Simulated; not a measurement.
# Br4S2Sc4, a composed functional: a self-consistent calculation at fixed positions

Program: an electronic-structure code (development build), plane waves with its own PAW datasets. The cell is a known structure type with other elements put in, then strained and with its atoms displaced. It was generated, and needn't be a real material.

## Input

Lengths are in Å, energies in eV and positions fractional. Keys for the starting density, mixing and convergence are left out.

```yaml
crystal:
  lattice:
    - [2.094779, 3.588551, -0.013982]
    - [-2.020673, 3.545766, -0.048301]
    - [0.122071, -0.127904, 14.60714]
  atoms:
    - { symbol: Br, position: [0.351198, 0.311014, 0.057136] }
    - { symbol: Br, position: [0.66642, 0.701691, 0.559222] }
    - { symbol: Br, position: [0.326009, 0.342075, 0.431117] }
    - { symbol: Br, position: [0.651793, 0.682525, 0.933345] }
    - { symbol: S, position: [0.976977, 0.995594, 0.260206] }
    - { symbol: S, position: [0.003987, 0.985069, 0.748495] }
    - { symbol: Sc, position: [0.342394, 0.334598, 0.894493] }
    - { symbol: Sc, position: [0.641683, 0.662096, 0.397322] }
    - { symbol: Sc, position: [0.348113, 0.339344, 0.598622] }
    - { symbol: Sc, position: [0.667897, 0.657936, 0.108302] }
kpoints:
  mp_grid: { grid: [3, 3, 1], shift: [0, 0, 0] }
magnetization:
  spin_polarized: false
scf:
  occupations: { method: gaussian, width: 0.0354 }
hamiltonian:
  pseudopotentials: { kind: paw }
  xc:
    exchange: pbe
    correlation: pbe
    exx: { coeff: 0.279, omega: 0.278 }
basis:
  ecutwfc: 420
```

## Result

The hybrid ran on the mesh above. Its free energy and density were then corrected to a 5×5×2 mesh, by adding the change that a PBE run showed between the two meshes.

- Free energy: -21494.7254 eV per cell, -2149.4725 eV per atom (its zero depends on the PAW datasets)
- Valence electrons: 84
- k-points at the start of the run: 5
- Spin: not polarised

Electrons near each atom are the smooth valence density's integral over a sphere (radii in Å: Br 1.40, S 1.32, Sc 1.40). The spheres may overlap, only waves up to 11 Å⁻¹ are summed, and the values aren't ionic charges.

| Atom | Electrons |
|---|---|
| Br 1 | 6.58 |
| Br 2 | 6.63 |
| Br 3 | 6.61 |
| Br 4 | 6.57 |
| S 5 | 5.18 |
| S 6 | 5.16 |
| Sc 7 | 9.88 |
| Sc 8 | 9.94 |
| Sc 9 | 9.85 |
| Sc 10 | 9.70 |

Long-wave Fourier components of the smooth valence density, as its integral over the cell times exp(-iG·r), in electrons:

| h k l | d, Å | Re | Im |
|---|---|---|---|
| 0 0 1 | 14.604 | -0.87 | -0.35 |
| 0 0 2 | 7.302 | 16.3 | 1.69 |
| 0 0 3 | 4.868 | -0.47 | 0.31 |
| 0 0 4 | 3.651 | -17.8 | -0.97 |
| 1 0 0 | 3.597 | -17.3 | 0.33 |
| 1 1 0 | 3.566 | -12.8 | 1.22 |
| 0 1 0 | 3.532 | -14.2 | 0.67 |
| 1 0 1 | 3.497 | 10.1 | 0.45 |
| 1 0 -1 | 3.488 | -9.76 | 0.27 |
| 1 1 -1 | 3.479 | 9.81 | -0.02 |
| 0 1 -1 | 3.451 | -8.99 | -1.30 |
| 1 1 1 | 3.450 | -11.2 | -0.47 |
| 0 1 1 | 3.415 | 9.26 | -0.17 |
| 1 0 2 | 3.234 | -13.6 | -1.44 |

This state isn't known to be the ground state.
